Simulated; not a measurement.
# TlAlSe4, a composed functional: a self-consistent calculation at fixed positions

Program: an electronic-structure code (development build), plane waves with its own PAW datasets. The cell is a known structure type with other elements put in, then strained and with its atoms displaced. It was generated, and needn't be a real material.

## Input

Lengths are in Å, energies in eV and positions fractional. Keys for the starting density, mixing and convergence are left out.

```yaml
crystal:
  lattice:
    - [4.296881, -0.067175, -0.021772]
    - [-0.067175, 4.367435, -0.012496]
    - [-0.03833, -0.022, 8.022611]
  atoms:
    - { symbol: Tl, position: [0.000768, 0.994655, 0.995013] }
    - { symbol: Al, position: [0.498292, 0.494803, 0.505394] }
    - { symbol: Se, position: [0.501793, 0.006253, 0.512524] }
    - { symbol: Se, position: [0.998497, 0.51048, 0.507863] }
    - { symbol: Se, position: [0.488522, 0.49153, 0.196128] }
    - { symbol: Se, position: [0.504679, 0.485438, 0.798421] }
kpoints:
  mp_grid: { grid: [3, 3, 1], shift: [0, 0, 0] }
magnetization:
  spin_polarized: false
scf:
  occupations: { method: fermi_dirac }
hamiltonian:
  pseudopotentials: { kind: paw }
  xc:
    exchange: pbe
    correlation: pbe
    exx: { coeff: 0.445, omega: 0.234 }
basis:
  ecutwfc: 420
```

## Result

The hybrid ran on the mesh above. Its free energy and density were then corrected to a 4×4×3 mesh, by adding the change that a PBE run showed between the two meshes.

- Free energy: -33872.2567 eV per cell, -5645.3761 eV per atom (its zero depends on the PAW datasets)
- Valence electrons: 80
- k-points at the start of the run: 5
- Spin: not polarised

Electrons near each atom are the smooth valence density's integral over a sphere (radii in Å: Tl 1.40, Al 1.40, Se 1.40). The spheres may overlap, only waves up to 11 Å⁻¹ are summed, and the values aren't ionic charges.

| Atom | Electrons |
|---|---|
| Tl 1 | 11.09 |
| Al 2 | 3.61 |
| Se 3 | 15.19 |
| Se 4 | 15.22 |
| Se 5 | 14.84 |
| Se 6 | 14.91 |

Long-wave Fourier components of the smooth valence density, as its integral over the cell times exp(-iG·r), in electrons:

| h k l | d, Å | Re | Im |
|---|---|---|---|
| 0 0 1 | 8.022 | -11.1 | 2.50 |
| 0 1 0 | 4.366 | -18.2 | -1.31 |
| 1 0 0 | 4.295 | -18.2 | -0.34 |
| 0 0 2 | 4.011 | 14.7 | -3.46 |
| 0 1 -1 | 3.844 | 1.38 | -1.05 |
| 0 1 1 | 3.825 | 2.25 | -0.06 |
| 1 0 -1 | 3.802 | 2.96 | -0.19 |
| 1 0 1 | 3.771 | 0.51 | -0.74 |
| 1 -1 0 | 3.111 | 7.70 | -2.58 |
| 1 1 0 | 3.015 | 7.29 | 3.43 |
| 0 1 -2 | 2.962 | 23.2 | 1.26 |
| 1 0 -2 | 2.946 | 24.2 | -1.16 |
| 0 1 2 | 2.945 | 23.6 | 2.19 |
| 1 0 2 | 2.917 | 22.7 | 2.20 |

This state isn't known to be the ground state.
